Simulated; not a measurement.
# O3Sr, PBE: a self-consistent calculation at fixed positions

Program: an electronic-structure code (development build), plane waves with its own PAW datasets. The cell is a known structure type with other elements put in, at an estimated volume. It was generated, and needn't be a real material.

## Input

Lengths are in Å, energies in eV and positions fractional. Keys for the starting density, mixing and convergence are left out.

```yaml
crystal:
  lattice:
    - [3.767744, 0.0, 0.0]
    - [0.0, 3.767744, 0.0]
    - [0.0, 0.0, 3.767744]
  atoms:
    - { symbol: O, position: [0.0, 0.5, 0.5] }
    - { symbol: O, position: [0.5, 0.0, 0.5] }
    - { symbol: O, position: [0.5, 0.5, 0.0] }
    - { symbol: Sr, position: [0.0, 0.0, 0.0] }
kpoints:
  mp_grid: { grid: [5, 5, 5], shift: [0.5, 0.5, 0.5] }
magnetization:
  spin_polarized: false
scf:
  occupations: { method: gaussian, width: 0.0899 }
  lower_state_search: "off"
hamiltonian:
  pseudopotentials: { kind: paw }
  xc: pbe
basis:
  ecutwfc: 420
```

## Result

- Free energy: -5240.3152 eV per cell, -1310.0788 eV per atom (its zero depends on the PAW datasets)
- Energy extrapolated to zero smearing: -5240.2952 eV per cell
- Valence electrons: 28
- k-points at the start of the run: 10
- Spin: not polarised

Electrons near each atom are the smooth valence density's integral over a sphere (radii in Å: O 0.95, Sr 1.40). The spheres may overlap, only waves up to 11 Å⁻¹ are summed, and the values aren't ionic charges.

| Atom | Electrons |
|---|---|
| O 1 | 5.26 |
| O 2 | 5.26 |
| O 3 | 5.26 |
| Sr 4 | 8.08 |

Long-wave Fourier components of the smooth valence density, as its integral over the cell times exp(-iG·r), in electrons:

| h k l | d, Å | Re | Im |
|---|---|---|---|
| 0 0 1 | 3.768 | 1.00 | 0.00 |
| 0 1 0 | 3.768 | 1.00 | 0.00 |
| 1 0 0 | 3.768 | 1.00 | 0.00 |
| 1 1 1 | 2.175 | 12.5 | 0.00 |
| 1 1 -1 | 2.175 | 12.5 | 0.00 |
| 1 -1 1 | 2.175 | 12.5 | 0.00 |
| 1 -1 -1 | 2.175 | 12.5 | 0.00 |
| 0 0 2 | 1.884 | 9.88 | 0.00 |
| 0 2 0 | 1.884 | 9.88 | 0.00 |
| 2 0 0 | 1.884 | 9.88 | 0.00 |
| 0 1 2 | 1.685 | -0.90 | 0.00 |
| 0 1 -2 | 1.685 | -0.90 | 0.00 |
| 0 2 1 | 1.685 | -0.90 | 0.00 |
| 0 2 -1 | 1.685 | -0.90 | 0.00 |

This state isn't known to be the ground state.
